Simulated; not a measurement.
# Ga2P2, PBE with spin-orbit coupling: a self-consistent calculation at fixed positions

Program: an electronic-structure code (development build), plane waves with its own PAW datasets. The cell is a known structure type with other elements put in, then strained and with its atoms displaced. It was generated, and needn't be a real material.

## Input

Lengths are in Å, energies in eV and positions fractional. Keys for the starting density, mixing and convergence are left out.

```yaml
crystal:
  lattice:
    - [3.549088, -0.031893, 0.096515]
    - [-1.802164, 3.096708, -0.069976]
    - [0.157185, -0.040844, 5.625762]
  atoms:
    - { symbol: Ga, position: [0.651136, 0.326364, 0.595059] }
    - { symbol: Ga, position: [0.337905, 0.67407, 0.087969] }
    - { symbol: P, position: [0.670985, 0.342468, 0.963752] }
    - { symbol: P, position: [0.33557, 0.666448, 0.46811] }
kpoints:
  mp_grid: { grid: [6, 6, 3], shift: [0.5, 0.0, 0.5] }
magnetization:
  noncollinear: true
  spin_orbit: true
scf:
  occupations: { method: fermi_dirac, width: 0.0215 }
hamiltonian:
  pseudopotentials: { kind: paw_fr }
  xc: pbe
basis:
  ecutwfc: 420
```

## Result

- Free energy: -9076.7210 eV per cell, -2269.1803 eV per atom (its zero depends on the PAW datasets)
- Energy extrapolated to zero smearing: -9076.7210 eV per cell
- Valence electrons: 36
- k-points at the start of the run: 54
- Spin: spinor wavefunctions, with every site's spin moment under 0.01 μB

Electrons near each atom are the smooth valence density's integral over a sphere (radii in Å: Ga 1.40, P 1.39). The spheres may overlap, only waves up to 11 Å⁻¹ are summed, and the values aren't ionic charges.

| Atom | Electrons |
|---|---|
| Ga 1 | 13.11 |
| Ga 2 | 13.05 |
| P 3 | 5.40 |
| P 4 | 5.31 |

Long-wave Fourier components of the smooth valence density, as its integral over the cell times exp(-iG·r), in electrons:

| h k l | d, Å | Re | Im |
|---|---|---|---|
| 0 0 1 | 5.619 | 0.25 | 0.53 |
| 1 -1 0 | 3.096 | -10.9 | -0.35 |
| 0 1 0 | 3.080 | -10.6 | 0.07 |
| 1 0 0 | 3.050 | -12.1 | -0.31 |
| 0 0 2 | 2.809 | 10.1 | -14.7 |
| 1 -1 1 | 2.776 | 8.38 | 10.2 |
| 1 0 1 | 2.727 | -8.03 | -9.97 |
| 0 1 -1 | 2.717 | -9.01 | 10.5 |
| 0 1 1 | 2.686 | 8.64 | 10.1 |
| 1 -1 -1 | 2.651 | -9.12 | 9.95 |
| 1 0 -1 | 2.636 | 8.49 | -9.06 |
| 1 -1 2 | 2.140 | -3.83 | 6.62 |
| 1 0 2 | 2.109 | -3.77 | 6.47 |
| 0 1 -2 | 2.090 | -2.96 | -5.25 |

This state isn't known to be the ground state.
